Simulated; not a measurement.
# Cl4Zn2Ge2Ga8, PBEsol: a self-consistent calculation at fixed positions

Program: an electronic-structure code (development build), plane waves with its own PAW datasets. The cell is a known structure type with other elements put in, at an estimated volume. It was generated, and needn't be a real material.

## Input

Lengths are in Å, energies in eV and positions fractional. Keys for the starting density, mixing and convergence are left out.

```yaml
crystal:
  lattice:
    - [6.579603, 0.0, 0.0]
    - [0.0, 6.888322, 0.0]
    - [-0.009099, 0.0, 8.278058]
  atoms:
    - { symbol: Cl, position: [0.05, 0.84, 0.89] }
    - { symbol: Cl, position: [0.55, 0.16, 0.39] }
    - { symbol: Cl, position: [0.54, 0.689, 0.114] }
    - { symbol: Cl, position: [0.04, 0.311, 0.614] }
    - { symbol: Zn, position: [0.5253, 0.67983, 0.64247] }
    - { symbol: Zn, position: [0.0253, 0.32017, 0.14247] }
    - { symbol: Ge, position: [0.02507, 0.82275, 0.38942] }
    - { symbol: Ge, position: [0.52507, 0.17725, 0.88942] }
    - { symbol: Ga, position: [0.64052, 0.34149, 0.65309] }
    - { symbol: Ga, position: [0.14052, 0.65851, 0.15309] }
    - { symbol: Ga, position: [0.64566, 0.85216, 0.88273] }
    - { symbol: Ga, position: [0.14566, 0.14784, 0.38273] }
    - { symbol: Ga, position: [0.66495, 0.81335, 0.39573] }
    - { symbol: Ga, position: [0.16495, 0.18665, 0.89573] }
    - { symbol: Ga, position: [0.15131, 0.6802, 0.62928] }
    - { symbol: Ga, position: [0.65131, 0.3198, 0.12928] }
kpoints:
  mp_grid: { grid: [3, 3, 2], shift: [0.5, 0.5, 0.5] }
magnetization:
  spin_polarized: false
scf:
  occupations: { method: fermi_dirac }
  lower_state_search: "off"
hamiltonian:
  pseudopotentials: { kind: paw }
  xc: pbesol
basis:
  ecutwfc: 420
```

## Result

- Free energy: -49257.5748 eV per cell, -3078.5984 eV per atom (its zero depends on the PAW datasets)
- Energy extrapolated to zero smearing: -49257.5646 eV per cell
- Valence electrons: 184
- k-points at the start of the run: 6
- Spin: not polarised

Electrons near each atom are the smooth valence density's integral over a sphere (radii in Å: Cl 1.28, Zn 1.40, Ge 1.40, Ga 1.40). The spheres may overlap, only waves up to 11 Å⁻¹ are summed, and the values aren't ionic charges.

| Atom | Electrons |
|---|---|
| Cl 1 | 6.22 |
| Cl 2 | 6.22 |
| Cl 3 | 6.22 |
| Cl 4 | 6.22 |
| Zn 5 | 11.39 |
| Zn 6 | 11.39 |
| Ge 7 | 13.22 |
| Ge 8 | 13.22 |
| Ga 9 | 11.90 |
| Ga 10 | 11.90 |
| Ga 11 | 12.03 |
| Ga 12 | 12.03 |
| Ga 13 | 11.96 |
| Ga 14 | 11.96 |
| Ga 15 | 11.91 |
| Ga 16 | 11.91 |

Long-wave Fourier components of the smooth valence density, as its integral over the cell times exp(-iG·r), in electrons:

| h k l | d, Å | Re | Im |
|---|---|---|---|
| 0 1 0 | 6.888 | 4.22 | 0.00 |
| 0 1 1 | 5.295 | 1.06 | -20.3 |
| 0 1 -1 | 5.295 | -1.06 | -20.3 |
| 1 0 -1 | 5.154 | -5.00 | 23.3 |
| 1 0 1 | 5.148 | -9.53 | -21.8 |
| 1 1 0 | 4.758 | -0.21 | 3.81 |
| 1 -1 0 | 4.758 | 0.21 | -3.81 |
| 0 0 2 | 4.139 | 2.05 | 3.70 |
| 1 1 -1 | 4.127 | -9.36 | 1.51 |
| 1 -1 -1 | 4.127 | -9.36 | 1.51 |
| 1 1 1 | 4.124 | -9.43 | 2.63 |
| 1 -1 1 | 4.124 | -9.43 | 2.63 |
| 0 1 2 | 3.548 | 11.0 | 61.9 |
| 0 1 -2 | 3.548 | 11.0 | -61.9 |

This state isn't known to be the ground state.
